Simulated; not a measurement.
# InAg3, PBEsol: a self-consistent calculation at fixed positions

Program: an electronic-structure code (development build), plane waves with its own PAW datasets. The cell is strained, with displaced atoms. It was generated, and needn't be a real material.

## Input

Lengths are in Å, energies in eV and positions fractional. Keys for the starting density, mixing and convergence are left out.

```yaml
crystal:
  lattice:
    - [4.055901, 0.017212, -0.004277]
    - [0.017212, 4.053738, -0.005927]
    - [-0.004277, -0.005927, 4.049319]
  atoms:
    - { symbol: In, position: [0.982187, 0.999946, 0.986606] }
    - { symbol: Ag, position: [0.997535, 0.481029, 0.473136] }
    - { symbol: Ag, position: [0.509014, 0.993937, 0.505575] }
    - { symbol: Ag, position: [0.507026, 0.471386, 0.033295] }
kpoints:
  mp_grid: { grid: [5, 5, 5], shift: [0.5, 0.5, 0.5] }
magnetization:
  spin_polarized: false
scf:
  occupations: { method: cold, width: 0.0112 }
  lower_state_search: "off"
hamiltonian:
  pseudopotentials: { kind: paw }
  xc: pbesol
basis:
  ecutwfc: 420
```

## Result

- Free energy: -28092.0728 eV per cell, -7023.0182 eV per atom (its zero depends on the PAW datasets)
- Energy extrapolated to zero smearing: -28092.0727 eV per cell
- Valence electrons: 70
- k-points at the start of the run: 63
- Spin: not polarised

Electrons near each atom are the smooth valence density's integral over a sphere (radii in Å: In 1.40, Ag 1.40). The spheres may overlap, only waves up to 11 Å⁻¹ are summed, and the values aren't ionic charges.

| Atom | Electrons |
|---|---|
| In 1 | 11.65 |
| Ag 2 | 18.24 |
| Ag 3 | 18.23 |
| Ag 4 | 18.25 |

Long-wave Fourier components of the smooth valence density, as its integral over the cell times exp(-iG·r), in electrons:

| h k l | d, Å | Re | Im |
|---|---|---|---|
| 1 0 0 | 4.056 | -5.65 | 2.81 |
| 0 1 0 | 4.054 | -5.28 | -3.91 |
| 0 0 1 | 4.049 | -5.76 | -4.33 |
| 1 1 0 | 2.879 | -5.00 | 1.06 |
| 0 1 -1 | 2.869 | -4.04 | -6.74 |
| 1 0 -1 | 2.869 | -4.64 | -0.20 |
| 1 0 1 | 2.863 | -4.54 | 1.11 |
| 0 1 1 | 2.861 | -5.47 | 4.40 |
| 1 -1 0 | 2.855 | -5.17 | 0.51 |
| 1 1 -1 | 2.350 | 35.6 | 3.40 |
| 1 1 1 | 2.343 | 35.4 | 2.87 |
| 1 -1 1 | 2.334 | 34.8 | -3.74 |
| 1 -1 -1 | 2.333 | 35.5 | -3.30 |
| 2 0 0 | 2.028 | 30.0 | -0.38 |

This state isn't known to be the ground state.
